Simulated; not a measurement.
# GaRu, r2SCAN: a self-consistent calculation at fixed positions

Program: an electronic-structure code (development build), plane waves with its own PAW datasets. The system is an isolated atom, molecule or cluster in a periodic box.

## Input

Lengths are in Å, energies in eV and positions fractional. Keys for the starting density, mixing and convergence are left out.

```yaml
crystal:
  lattice:
    - [12.771456, 0.0, 0.0]
    - [0.0, 10.121226, 0.0]
    - [0.0, 0.0, 11.743793]
  atoms:
    - { symbol: Ga, position: [0.060595, 0.708502, 0.310834] }
    - { symbol: Ru, position: [0.826281, 0.84668, 0.36717] }
kpoints:
  mp_grid: { grid: [1, 1, 1], shift: [0.0, 0.0, 0.0] }
magnetization:
  spin_polarized: false
scf:
  occupations: { method: fermi_dirac }
  lower_state_search: "off"
hamiltonian:
  pseudopotentials: { kind: paw }
  xc: r2scan
basis:
  ecutwfc: 500
```

## Result

- Free energy: -9670.8324 eV per cell, -4835.4162 eV per atom (its zero depends on the PAW datasets)
- Energy extrapolated to zero smearing: -9670.6410 eV per cell
- Valence electrons: 29
- k-points at the start of the run: 1
- Spin: not polarised

Electrons near each atom are the smooth valence density's integral over a sphere (radii in Å: Ga 1.40, Ru 1.40). The spheres may overlap, only waves up to 11 Å⁻¹ are summed, and the values aren't ionic charges.

| Atom | Electrons |
|---|---|
| Ga 1 | 11.45 |
| Ru 2 | 14.57 |

Long-wave Fourier components of the smooth valence density, as its integral over the cell times exp(-iG·r), in electrons:

| h k l | d, Å | Re | Im |
|---|---|---|---|
| 1 0 0 | 12.771 | 18.8 | 9.17 |
| 0 0 1 | 11.744 | -15.1 | -23.1 |
| 0 1 0 | 10.121 | 5.53 | 24.5 |
| 1 0 1 | 8.645 | -3.22 | -22.9 |
| 1 0 -1 | 8.645 | -14.6 | 8.38 |
| 1 1 0 | 7.932 | -5.44 | 25.1 |
| 1 -1 0 | 7.932 | 7.52 | -7.81 |
| 0 1 1 | 7.667 | 15.3 | -15.8 |
| 0 1 -1 | 7.667 | -24.3 | -9.12 |
| 1 1 1 | 6.573 | 24.2 | -9.25 |
| 1 1 -1 | 6.573 | -16.3 | -16.5 |
| 1 -1 1 | 6.573 | -14.3 | -1.70 |
| 1 -1 -1 | 6.573 | 0.48 | 6.36 |
| 2 0 0 | 6.386 | 0.36 | 3.68 |

A later search on this cell and these settings reached a state 6.8 meV per atom lower, so the state above isn't the ground state.
